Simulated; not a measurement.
# Ca2Ni2Ge2H2, PBE +U with spin-orbit coupling: a self-consistent calculation at fixed positions

Program: an electronic-structure code (development build), plane waves with its own PAW datasets. The cell is strained, with displaced atoms. It was generated, and needn't be a real material.

## Input

Lengths are in Å, energies in eV and positions fractional. Keys for the starting density, mixing and convergence are left out.

```yaml
crystal:
  lattice:
    - [4.027366, 0.007514, 0.013341]
    - [0.007514, 4.024394, -0.004086]
    - [0.025873, -0.007924, 7.804528]
  atoms:
    - { symbol: Ca, position: [0.308341, 0.29975, 0.128666] }
    - { symbol: Ca, position: [0.729563, 0.760348, 0.833343] }
    - { symbol: Ni, position: [0.727546, 0.28372, 0.508127], spin: 2, spin_axis: [0.00332, -0.00102, 0.99999] }
    - { symbol: Ni, position: [0.262105, 0.743721, 0.467241], spin: 2, spin_axis: [0.00332, -0.00102, 0.99999] }
    - { symbol: Ge, position: [0.21767, 0.171903, 0.654689] }
    - { symbol: Ge, position: [0.746734, 0.75656, 0.342896] }
    - { symbol: H, position: [0.756751, 0.250911, 0.988338] }
    - { symbol: H, position: [0.209236, 0.735787, 0.990365] }
kpoints:
  mp_grid: { grid: [5, 5, 3], shift: [0.5, 0.5, 0.0] }
magnetization:
  noncollinear: true
  spin_orbit: true
scf:
  occupations: { method: cold, width: 0.0478 }
hamiltonian:
  pseudopotentials: { kind: paw_fr }
  xc: pbe
  hubbard:
    projectors: all-electron-ortho-atomic
    sites: [{ species: Ni, l: d, u_eff: 5.38 }]
basis:
  ecutwfc: 420
```

## Result

- Free energy: -23934.1970 eV per cell, -2991.7746 eV per atom (its zero depends on the PAW datasets)
- Energy extrapolated to zero smearing: -23934.1968 eV per cell
- Valence electrons: 86
- k-points at the start of the run: 75
- Spin: spinor wavefunctions, with every site's spin moment under 0.01 μB

Electrons near each atom are the smooth valence density's integral over a sphere (radii in Å: Ca 1.40, Ni 1.38, Ge 1.40, H 0.66). The spheres may overlap, only waves up to 11 Å⁻¹ are summed, and the values aren't ionic charges.

| Atom | Electrons |
|---|---|
| Ca 1 | 8.48 |
| Ca 2 | 8.45 |
| Ni 3 | 17.84 |
| Ni 4 | 17.97 |
| Ge 5 | 13.03 |
| Ge 6 | 13.19 |
| H 7 | 0.66 |
| H 8 | 0.66 |

Eigenvalues of the Hubbard occupation matrices (spin and orbital together):

- Ni 3 3d: 0.88 0.88 0.90 0.90 0.91 0.91 0.92 0.92 0.93 0.93
- Ni 4 3d: 0.88 0.88 0.89 0.90 0.91 0.91 0.92 0.92 0.94 0.94

Long-wave Fourier components of the smooth valence density, as its integral over the cell times exp(-iG·r), in electrons:

| h k l | d, Å | Re | Im |
|---|---|---|---|
| 0 0 1 | 7.804 | -36.1 | -1.34 |
| 1 0 0 | 4.027 | -4.42 | 0.56 |
| 0 1 0 | 4.024 | 0.12 | 1.96 |
| 0 0 2 | 3.902 | 18.7 | 3.75 |
| 1 0 1 | 3.589 | 4.12 | 1.94 |
| 0 1 -1 | 3.580 | -11.0 | -7.13 |
| 0 1 1 | 3.574 | 9.77 | 3.90 |
| 1 0 -1 | 3.569 | -3.40 | -4.15 |
| 1 1 0 | 2.852 | 2.09 | -4.01 |
| 1 -1 0 | 2.841 | 1.60 | -4.53 |
| 1 0 2 | 2.812 | -22.6 | -2.56 |
| 0 1 -2 | 2.804 | 27.1 | -2.09 |
| 0 1 2 | 2.799 | -37.4 | -5.53 |
| 1 0 -2 | 2.793 | 17.0 | -0.95 |

This state isn't known to be the ground state.
